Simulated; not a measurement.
# Sm2O2Hg2, PBE: a self-consistent calculation at fixed positions

Program: an electronic-structure code (development build), plane waves with its own PAW datasets. The cell is a known structure type with other elements put in, at an estimated volume. It was generated, and needn't be a real material.

## Input

Lengths are in Å, energies in eV and positions fractional. Keys for the starting density, mixing and convergence are left out.

```yaml
crystal:
  lattice:
    - [4.037576, 0.0, 0.0]
    - [0.0, 4.037576, 0.0]
    - [0.0, 0.0, 6.814803]
  atoms:
    - { symbol: Sm, position: [0.0, 0.5, 0.17] }
    - { symbol: Sm, position: [0.5, 0.0, 0.83] }
    - { symbol: O, position: [0.0, 0.0, 0.0] }
    - { symbol: O, position: [0.5, 0.5, 0.0] }
    - { symbol: Hg, position: [0.0, 0.5, 0.63] }
    - { symbol: Hg, position: [0.5, 0.0, 0.37] }
kpoints:
  mp_grid: { grid: [5, 5, 3], shift: [0.5, 0.5, 0.0] }
magnetization:
  spin_polarized: false
scf:
  occupations: { method: fermi_dirac }
  lower_state_search: "off"
hamiltonian:
  pseudopotentials: { kind: paw }
  xc: pbe
basis:
  ecutwfc: 420
```

## Result

- Free energy: -45248.6687 eV per cell, -7541.4448 eV per atom (its zero depends on the PAW datasets)
- Energy extrapolated to zero smearing: -45247.9819 eV per cell
- Valence electrons: 84
- k-points at the start of the run: 12
- Spin: not polarised

Electrons near each atom are the smooth valence density's integral over a sphere (radii in Å: Sm 1.40, O 0.95, Hg 1.40). The spheres may overlap, only waves up to 11 Å⁻¹ are summed, and the values aren't ionic charges.

| Atom | Electrons |
|---|---|
| Sm 1 | 13.83 |
| Sm 2 | 13.83 |
| O 3 | 5.67 |
| O 4 | 5.67 |
| Hg 5 | 18.63 |
| Hg 6 | 18.63 |

Long-wave Fourier components of the smooth valence density, as its integral over the cell times exp(-iG·r), in electrons:

| h k l | d, Å | Re | Im |
|---|---|---|---|
| 0 1 1 | 3.474 | 0.00 | -3.02 |
| 0 1 -1 | 3.474 | 0.00 | 3.02 |
| 1 0 1 | 3.474 | 0.00 | 3.02 |
| 1 0 -1 | 3.474 | 0.00 | -3.02 |
| 0 0 2 | 3.407 | -2.45 | 0.00 |
| 1 1 0 | 2.855 | -31.6 | 0.00 |
| 1 -1 0 | 2.855 | -31.6 | 0.00 |
| 1 1 1 | 2.633 | 16.0 | 0.00 |
| 1 1 -1 | 2.633 | 16.0 | 0.00 |
| 1 -1 1 | 2.633 | 16.0 | 0.00 |
| 1 -1 -1 | 2.633 | 16.0 | 0.00 |
| 0 1 2 | 2.604 | 0.00 | 34.5 |
| 0 1 -2 | 2.604 | 0.00 | -34.5 |
| 1 0 2 | 2.604 | 0.00 | -34.5 |

This state isn't known to be the ground state.
